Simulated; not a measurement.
# Ni2Yb2Ge2, BLYP: a self-consistent calculation at fixed positions

Program: an electronic-structure code (development build), plane waves with its own PAW datasets. The cell is a known structure type with other elements put in, at an estimated volume. It was generated, and needn't be a real material.

## Input

Lengths are in Å, energies in eV and positions fractional. Keys for the starting density, mixing and convergence are left out.

```yaml
crystal:
  lattice:
    - [0.0, 3.902242, 0.0]
    - [5.301112, -1.951121, 0.0]
    - [-1.207686, 1.951121, -5.319253]
  atoms:
    - { symbol: Ni, position: [0.19929, 0.80653, 0.40795] }
    - { symbol: Ni, position: [0.80071, 0.19347, 0.59205] }
    - { symbol: Yb, position: [0.4405, 0.65864, 0.77764] }
    - { symbol: Yb, position: [0.5595, 0.34136, 0.22236] }
    - { symbol: Ge, position: [0.15497, 0.11527, 0.80533] }
    - { symbol: Ge, position: [0.84503, 0.88473, 0.19467] }
kpoints:
  mp_grid: { grid: [5, 4, 4], shift: [0.0, 0.5, 0.0] }
magnetization:
  spin_polarized: false
scf:
  occupations: { method: fermi_dirac, width: 0.051 }
  lower_state_search: "off"
hamiltonian:
  pseudopotentials: { kind: paw }
  xc: blyp
basis:
  ecutwfc: 420
```

## Result

- Free energy: -47946.2586 eV per cell, -7991.0431 eV per atom (its zero depends on the PAW datasets)
- Energy extrapolated to zero smearing: -47946.2307 eV per cell
- Valence electrons: 112
- k-points at the start of the run: 40
- Spin: not polarised

Electrons near each atom are the smooth valence density's integral over a sphere (radii in Å: Ni 1.38, Yb 1.40, Ge 1.40). The spheres may overlap, only waves up to 11 Å⁻¹ are summed, and the values aren't ionic charges.

| Atom | Electrons |
|---|---|
| Ni 1 | 17.73 |
| Ni 2 | 17.73 |
| Yb 3 | 22.11 |
| Yb 4 | 22.11 |
| Ge 5 | 13.25 |
| Ge 6 | 13.25 |

Long-wave Fourier components of the smooth valence density, as the integral over the cell of the density times exp(-iG·r), in electrons:

| h k l | d, Å | Re | Im |
|---|---|---|---|
| 0 0 1 | 5.319 | -11.9 | 0.00 |
| 0 1 0 | 5.170 | 7.04 | 0.00 |
| 0 1 -1 | 4.201 | -5.01 | 0.00 |
| 1 0 0 | 3.539 | -12.3 | 0.00 |
| 1 -1 1 | 3.539 | -12.3 | 0.00 |
| 1 0 1 | 3.373 | 4.48 | 0.00 |
| 1 -1 0 | 3.373 | 4.48 | 0.00 |
| 0 1 1 | 3.354 | -7.69 | 0.00 |
| 0 0 2 | 2.660 | -32.3 | 0.00 |
| 1 0 -1 | 2.649 | -19.8 | 0.00 |
| 1 -1 2 | 2.649 | -19.8 | 0.00 |
| 0 1 -2 | 2.612 | 31.3 | 0.00 |
| 1 1 0 | 2.612 | 47.4 | 0.00 |
| 1 -2 1 | 2.612 | 47.4 | 0.00 |

This state isn't known to be the ground state. Spin polarisation was switched off, and a magnetic state may lie much lower.
